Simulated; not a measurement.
# Ge2BaAl2Mg, PBE: a self-consistent calculation at fixed positions

Program: an electronic-structure code (development build), plane waves with its own PAW datasets. The cell is a crystal's, with a point defect. It was generated, and needn't be a real material.

## Input

Lengths are in Å, energies in eV and positions fractional. Keys for the starting density, mixing and convergence are left out.

```yaml
crystal:
  lattice:
    - [0.000163, 4.477163, 0.00458]
    - [4.475051, 0.000163, 0.034933]
    - [2.181459, 2.231302, -7.147106]
  atoms:
    - { symbol: Ge, position: [0.379467, 0.348139, 0.271622] }
    - { symbol: Ge, position: [0.641437, 0.629694, 0.737525] }
    - { symbol: Ba, position: [0.985491, 0.014721, 0.985092] }
    - { symbol: Al, position: [0.737249, 0.294709, 0.488117] }
    - { symbol: Al, position: [0.22812, 0.719859, 0.472228] }
    - { symbol: Mg, position: [0.729801, 0.851442, 0.467855] }
kpoints:
  mp_grid: { grid: [4, 4, 3], shift: [0.5, 0.5, 0.5] }
magnetization:
  spin_polarized: false
scf:
  occupations: { method: methfessel_paxton, width: 0.0163 }
  lower_state_search: "off"
hamiltonian:
  pseudopotentials: { kind: paw }
  xc: pbe
basis:
  ecutwfc: 420
```

## Result

- Free energy: -17533.0662 eV per cell, -2922.1777 eV per atom (its zero depends on the PAW datasets)
- Energy extrapolated to zero smearing: -17533.0662 eV per cell
- Valence electrons: 54
- k-points at the start of the run: 24
- Spin: not polarised

Electrons near each atom are the smooth valence density's integral over a sphere (radii in Å: Ge 1.40, Ba 1.40, Al 1.40, Mg 1.40). The spheres may overlap, only waves up to 11 Å⁻¹ are summed, and the values aren't ionic charges.

| Atom | Electrons |
|---|---|
| Ge 1 | 12.87 |
| Ge 2 | 13.11 |
| Ba 3 | 7.32 |
| Al 4 | 2.33 |
| Al 5 | 2.24 |
| Mg 6 | 10.30 |

Long-wave Fourier components of the smooth valence density, as its integral over the cell times exp(-iG·r), in electrons:

| h k l | d, Å | Re | Im |
|---|---|---|---|
| 0 0 1 | 7.166 | -8.48 | -1.58 |
| 0 1 0 | 4.290 | -4.75 | 5.13 |
| 1 0 0 | 4.276 | -11.1 | 9.76 |
| 1 0 1 | 4.271 | -7.16 | -5.42 |
| 0 1 1 | 4.252 | -13.3 | -8.05 |
| 0 0 2 | 3.583 | -7.55 | 5.49 |
| 0 1 -1 | 3.292 | 15.5 | -4.12 |
| 1 0 -1 | 3.270 | 19.7 | -7.99 |
| 1 0 2 | 3.264 | 16.7 | 5.50 |
| 0 1 2 | 3.241 | 21.0 | 7.57 |
| 1 1 1 | 3.165 | 29.5 | -2.59 |
| 1 -1 0 | 3.165 | 27.5 | 2.81 |
| 1 1 0 | 2.909 | -4.64 | 3.44 |
| 1 -1 1 | 2.905 | -3.23 | -4.12 |

This state isn't known to be the ground state.
